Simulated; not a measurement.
# La2S2, a composed functional with spin-orbit coupling: a self-consistent calculation at fixed positions

Program: an electronic-structure code (development build), plane waves with its own PAW datasets. The cell is strained, with displaced atoms. It was generated, and needn't be a real material.

## Input

Lengths are in Å, energies in eV and positions fractional. Keys for the starting density, mixing and convergence are left out.

```yaml
crystal:
  lattice:
    - [-2.812455, 5.812565, 3.028195]
    - [2.767055, 0.057364, 2.868066]
    - [2.921833, 3.009679, -0.097414]
  atoms:
    - { symbol: La, position: [0.000196, 0.985678, 0.996419] }
    - { symbol: La, position: [0.497808, 0.502886, 0.980084] }
    - { symbol: S, position: [0.266903, 0.751332, 0.494712] }
    - { symbol: S, position: [0.779279, 0.318031, 0.463488] }
kpoints:
  mp_grid: { grid: [2, 3, 3], shift: [0, 0, 0] }
magnetization:
  noncollinear: true
  spin_orbit: true
scf:
  occupations: { method: fermi_dirac }
hamiltonian:
  pseudopotentials: { kind: paw_fr }
  xc:
    exchange: pbe
    correlation: pbe
    exx: { coeff: 0.183, omega: 0.317 }
basis:
  ecutwfc: 420
```

## Result

The hybrid ran on the mesh above. Its free energy and density were then corrected to a 3×5×5 mesh, by adding the change that a PBE run showed between the two meshes.

- Free energy: -14320.6200 eV per cell, -3580.1550 eV per atom (its zero depends on the PAW datasets)
- Valence electrons: 34
- k-points at the start of the run: 10
- Spin: spinor wavefunctions, with every site's spin moment under 0.01 μB

Electrons near each atom are the smooth valence density's integral over a sphere (radii in Å: La 1.40, S 1.32). The spheres may overlap, only waves up to 11 Å⁻¹ are summed, and the values aren't ionic charges.

| Atom | Electrons |
|---|---|
| La 1 | 8.27 |
| La 2 | 8.24 |
| S 3 | 5.48 |
| S 4 | 5.51 |

Long-wave Fourier components of the smooth valence density, as its integral over the cell times exp(-iG·r), in electrons:

| h k l | d, Å | Re | Im |
|---|---|---|---|
| 1 0 0 | 6.755 | 0.40 | -0.20 |
| 1 0 1 | 3.609 | 0.48 | -0.64 |
| 0 0 1 | 3.496 | 3.41 | -0.14 |
| 0 1 0 | 3.478 | -1.38 | 0.85 |
| 0 1 1 | 3.442 | 0.75 | -0.03 |
| 2 0 0 | 3.377 | 3.48 | 1.98 |
| 1 1 1 | 3.343 | 3.32 | 2.56 |
| 1 -1 0 | 3.254 | 3.09 | -0.72 |
| 1 1 0 | 2.953 | 12.4 | -1.47 |
| 2 0 1 | 2.941 | 12.8 | -0.16 |
| 1 -1 -1 | 2.850 | 12.0 | -1.02 |
| 1 0 -1 | 2.766 | -0.60 | 0.48 |
| 2 1 1 | 2.688 | -0.75 | 0.23 |
| 2 -1 0 | 2.581 | 0.53 | -0.46 |

This state isn't known to be the ground state.
